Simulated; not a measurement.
# Ba2Ti2O6, PBE +U: a self-consistent calculation at fixed positions

Program: an electronic-structure code (development build), plane waves with its own PAW datasets. The cell matches entry 1513252 of the Crystallography Open Database, at 0.966 times its volume per atom.

## Input

Lengths are in Å, energies in eV and positions fractional. Keys for the starting density, mixing and convergence are left out.

```yaml
crystal:
  lattice:
    - [7.89037185, 0.0, 0.0]
    - [0.0, 3.94518592, 0.0]
    - [0.0, 0.0, 3.9953102]
  atoms:
    - { symbol: Ba, position: [0.0, 0.0, 0.0] }
    - { symbol: Ba, position: [0.5, 0.0, 0.0] }
    - { symbol: Ti, position: [0.25, 0.5, 0.476] }
    - { symbol: Ti, position: [0.75, 0.5, 0.476] }
    - { symbol: O, position: [0.25, 0.5, 0.043] }
    - { symbol: O, position: [0.75, 0.5, 0.043] }
    - { symbol: O, position: [0.0, 0.5, 0.533] }
    - { symbol: O, position: [0.5, 0.5, 0.533] }
    - { symbol: O, position: [0.25, 0.0, 0.533] }
    - { symbol: O, position: [0.75, 0.0, 0.533] }
kpoints:
  mp_grid: { grid: [3, 5, 5], shift: [0.5, 0.0, 0.5] }
magnetization:
  spin_polarized: false
scf:
  occupations: { method: fermi_dirac }
hamiltonian:
  pseudopotentials: { kind: paw }
  xc: pbe
  hubbard:
    projectors: all-electron-ortho-atomic
    sites: [{ species: Ti, l: d, u: 6.18, j: 0.75 }]
basis:
  ecutwfc: 420
```

## Result

- Free energy: -20309.2775 eV per cell, -2030.9277 eV per atom (its zero depends on the PAW datasets)
- Energy extrapolated to zero smearing: -20309.2775 eV per cell
- Valence electrons: 80
- k-points at the start of the run: 18
- Spin: not polarised

Electrons near each atom are the smooth valence density's integral over a sphere (radii in Å: Ba 1.40, Ti 1.40, O 0.95). The spheres may overlap, only waves up to 11 Å⁻¹ are summed, and the values aren't ionic charges.

| Atom | Electrons |
|---|---|
| Ba 1 | 7.48 |
| Ba 2 | 7.48 |
| Ti 3 | 12.09 |
| Ti 4 | 12.09 |
| O 5 | 5.81 |
| O 6 | 5.81 |
| O 7 | 5.76 |
| O 8 | 5.76 |
| O 9 | 5.76 |
| O 10 | 5.76 |

Eigenvalues of the Hubbard occupation matrices (for one spin):

- Ti 3 3d: 0.15 0.18 0.18 0.28 0.30
- Ti 4 3d: 0.15 0.18 0.18 0.28 0.30

Long-wave Fourier components of the smooth valence density, as its integral over the cell times exp(-iG·r), in electrons:

| h k l | d, Å | Re | Im |
|---|---|---|---|
| 0 0 1 | 3.995 | -16.8 | -1.11 |
| 2 0 0 | 3.945 | -16.9 | 0.00 |
| 0 1 0 | 3.945 | -16.9 | 0.00 |
| 2 0 1 | 2.807 | 11.0 | 4.42 |
| 2 0 -1 | 2.807 | 11.0 | -4.42 |
| 0 1 1 | 2.807 | 11.0 | 4.43 |
| 0 1 -1 | 2.807 | 11.0 | -4.43 |
| 2 1 0 | 2.790 | 10.7 | 0.00 |
| 2 -1 0 | 2.790 | 10.7 | 0.00 |
| 2 1 1 | 2.287 | 13.6 | -6.68 |
| 2 1 -1 | 2.287 | 13.6 | 6.68 |
| 2 -1 1 | 2.287 | 13.6 | -6.68 |
| 2 -1 -1 | 2.287 | 13.6 | 6.68 |
| 0 0 2 | 1.998 | 27.3 | -5.36 |

This state isn't known to be the ground state.
